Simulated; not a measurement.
# Au2La2Mg4, a composed functional: a self-consistent calculation at fixed positions

Program: an electronic-structure code (development build), plane waves with its own PAW datasets. The cell is strained, with displaced atoms. It was generated, and needn't be a real material.

## Input

Lengths are in Å, energies in eV and positions fractional. Keys for the starting density, mixing and convergence are left out.

```yaml
crystal:
  lattice:
    - [4.441751, -0.073326, -0.104408]
    - [2.306989, -5.274515, -0.073319]
    - [0.187035, -0.032208, -8.147248]
  atoms:
    - { symbol: Au, position: [0.827895, 0.43772, 0.789821] }
    - { symbol: Au, position: [0.246524, 0.524695, 0.279838] }
    - { symbol: La, position: [0.964602, 0.946523, 0.781682] }
    - { symbol: La, position: [0.824769, 0.166625, 0.217275] }
    - { symbol: Mg, position: [0.393141, 0.279483, 0.94309] }
    - { symbol: Mg, position: [0.613786, 0.738212, 0.447746] }
    - { symbol: Mg, position: [0.624653, 0.714158, 0.061531] }
    - { symbol: Mg, position: [0.380741, 0.299954, 0.524591] }
kpoints:
  mp_grid: { grid: [3, 2, 1], shift: [0, 0, 0] }
magnetization:
  spin_polarized: false
scf:
  occupations: { method: fermi_dirac }
hamiltonian:
  pseudopotentials: { kind: paw }
  xc: { exchange: pbesol, correlation: pbesol, exx: { coeff: 0.083 } }
basis:
  ecutwfc: 420
```

## Result

The hybrid ran on the mesh above. Its free energy and density were then corrected to a 5×4×3 mesh, by adding the change that a PBEsol run showed between the two meshes.

- Free energy: -46036.0089 eV per cell, -5754.5011 eV per atom (its zero depends on the PAW datasets)
- Valence electrons: 100
- k-points at the start of the run: 4
- Spin: not polarised

Electrons near each atom are the smooth valence density's integral over a sphere (radii in Å: Au 1.40, La 1.40, Mg 1.40). The spheres may overlap, only waves up to 11 Å⁻¹ are summed, and the values aren't ionic charges.

| Atom | Electrons |
|---|---|
| Au 1 | 18.01 |
| Au 2 | 18.11 |
| La 3 | 8.33 |
| La 4 | 8.38 |
| Mg 5 | 9.23 |
| Mg 6 | 8.91 |
| Mg 7 | 9.06 |
| Mg 8 | 9.22 |

Long-wave Fourier components of the smooth valence density, as its integral over the cell times exp(-iG·r), in electrons:

| h k l | d, Å | Re | Im |
|---|---|---|---|
| 0 0 1 | 8.140 | 4.18 | -2.07 |
| 0 1 0 | 5.236 | -26.6 | -7.52 |
| 0 1 1 | 4.417 | 11.1 | 1.17 |
| 0 1 -1 | 4.390 | -8.66 | -6.77 |
| 1 1 0 | 4.134 | -4.44 | 4.71 |
| 0 0 2 | 4.070 | -11.4 | 14.3 |
| 1 0 0 | 4.038 | -8.31 | 5.50 |
| 1 1 1 | 3.756 | 18.1 | -8.76 |
| 1 0 1 | 3.675 | -12.0 | 17.4 |
| 1 1 -1 | 3.619 | -14.2 | -3.37 |
| 1 0 -1 | 3.562 | 18.4 | -1.85 |
| 0 1 2 | 3.224 | 13.6 | -5.28 |
| 0 1 -2 | 3.203 | 8.18 | 12.0 |
| 1 1 2 | 2.969 | -20.7 | -1.94 |

This state isn't known to be the ground state.
